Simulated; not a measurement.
# RhLi, PBE: a self-consistent calculation at fixed positions

Program: an electronic-structure code (development build), plane waves with its own PAW datasets. The cell is a known structure type with other elements put in, then strained and with its atoms displaced. It was generated, and needn't be a real material.

## Input

Lengths are in Å, energies in eV and positions fractional. Keys for the starting density, mixing and convergence are left out.

```yaml
crystal:
  lattice:
    - [2.686393, 0.008942, 0.040081]
    - [-1.335452, 2.347864, -0.000564]
    - [0.061586, 0.034555, 4.155118]
  atoms:
    - { symbol: Rh, position: [0.125155, 0.657686, 0.522047] }
    - { symbol: Li, position: [0.942691, 0.945519, 0.97068] }
kpoints:
  mp_grid: { grid: [8, 8, 4], shift: [0.5, 0.5, 0.5] }
magnetization:
  spin_polarized: false
scf:
  occupations: { method: gaussian, width: 0.0925 }
  lower_state_search: "off"
hamiltonian:
  pseudopotentials: { kind: paw }
  xc: pbe
basis:
  ecutwfc: 420
```

## Result

- Free energy: -6607.5958 eV per cell, -3303.7979 eV per atom (its zero depends on the PAW datasets)
- Energy extrapolated to zero smearing: -6607.5900 eV per cell
- Valence electrons: 20
- k-points at the start of the run: 128
- Spin: not polarised

Electrons near each atom are the smooth valence density's integral over a sphere (radii in Å: Rh 1.40, Li 1.40). The spheres may overlap, only waves up to 11 Å⁻¹ are summed, and the values aren't ionic charges.

| Atom | Electrons |
|---|---|
| Rh 1 | 16.30 |
| Li 2 | 3.40 |

Long-wave Fourier components of the smooth valence density, as its integral over the cell times exp(-iG·r), in electrons:

| h k l | d, Å | Re | Im |
|---|---|---|---|
| 0 0 1 | 4.153 | -10.9 | 2.26 |
| 0 1 0 | 2.352 | -3.03 | 7.55 |
| 1 0 0 | 2.338 | 7.42 | -5.31 |
| 1 -1 0 | 2.326 | -6.45 | -1.65 |
| 0 0 2 | 2.077 | 7.97 | -1.34 |
| 1 0 1 | 2.068 | -2.92 | 6.41 |
| 0 1 1 | 2.061 | 4.27 | -5.55 |
| 1 -1 1 | 2.045 | 8.37 | 0.75 |
| 0 1 -1 | 2.032 | 5.99 | -4.91 |
| 1 -1 -1 | 2.014 | 7.81 | 2.03 |
| 1 0 -1 | 2.009 | -3.88 | 4.29 |
| 1 0 2 | 1.580 | 3.02 | -2.85 |
| 0 1 2 | 1.570 | -0.28 | 4.79 |
| 1 -1 2 | 1.563 | -2.95 | 0.78 |

This state isn't known to be the ground state.
